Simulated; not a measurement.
# Bi2Cu2S4, r2SCAN: a self-consistent calculation at fixed positions

Program: an electronic-structure code (development build), plane waves with its own PAW datasets. The cell is a known structure type with other elements put in, at an estimated volume. It was generated, and needn't be a real material.

## Input

Lengths are in Å, energies in eV and positions fractional. Keys for the starting density, mixing and convergence are left out.

```yaml
crystal:
  lattice:
    - [0.0, 5.90068526, 0.0]
    - [5.90068526, 0.0, 0.0]
    - [2.95034213, 2.95034213, -5.27872376]
  atoms:
    - { symbol: Bi, position: [0.0, 0.0, 0.0] }
    - { symbol: Bi, position: [0.75, 0.25, 0.5] }
    - { symbol: Cu, position: [0.5, 0.5, 0.0] }
    - { symbol: Cu, position: [0.25, 0.75, 0.5] }
    - { symbol: S, position: [0.375, 0.429, 0.75] }
    - { symbol: S, position: [0.571, 0.125, 0.25] }
    - { symbol: S, position: [0.875, 0.821, 0.75] }
    - { symbol: S, position: [0.179, 0.625, 0.25] }
kpoints:
  mp_grid: { grid: [4, 4, 4], shift: [0.0, 0.0, 0.0] }
magnetization:
  spin_polarized: false
scf:
  occupations: { method: fermi_dirac }
  lower_state_search: "off"
hamiltonian:
  pseudopotentials: { kind: paw }
  xc: r2scan
basis:
  ecutwfc: 500
```

## Result

- Free energy: -41709.5629 eV per cell, -5213.6954 eV per atom (its zero depends on the PAW datasets)
- Energy extrapolated to zero smearing: -41709.5533 eV per cell
- Valence electrons: 92
- k-points at the start of the run: 13
- Spin: not polarised

Electrons near each atom are the smooth valence density's integral over a sphere (radii in Å: Bi 1.40, Cu 1.40, S 1.32). The spheres may overlap, only waves up to 11 Å⁻¹ are summed, and the values aren't ionic charges.

| Atom | Electrons |
|---|---|
| Bi 1 | 12.72 |
| Bi 2 | 12.72 |
| Cu 3 | 18.77 |
| Cu 4 | 18.77 |
| S 5 | 5.42 |
| S 6 | 5.42 |
| S 7 | 5.42 |
| S 8 | 5.42 |

Long-wave Fourier components of the smooth valence density, as the integral over the cell of the density times exp(-iG·r), in electrons:

| h k l | d, Å | Re | Im |
|---|---|---|---|
| 0 1 0 | 5.151 | -7.78 | 7.78 |
| 1 0 0 | 5.151 | -7.78 | -7.78 |
| 0 1 1 | 5.151 | -7.78 | -7.78 |
| 1 0 1 | 5.151 | -7.78 | 7.78 |
| 1 1 0 | 3.273 | 47.3 | 11.5 |
| 1 -1 1 | 3.273 | 47.3 | 11.5 |
| 1 -1 -1 | 3.273 | 47.3 | -11.5 |
| 1 1 2 | 3.273 | 47.3 | -11.5 |
| 0 1 2 | 3.022 | -5.45 | 5.45 |
| 0 1 -1 | 3.022 | -5.45 | -5.45 |
| 1 0 2 | 3.022 | -5.45 | -5.45 |
| 1 0 -1 | 3.022 | -5.45 | 5.45 |
| 0 2 1 | 2.950 | 35.2 | 0.00 |
| 2 0 1 | 2.950 | 35.2 | 0.00 |

This state isn't known to be the ground state.
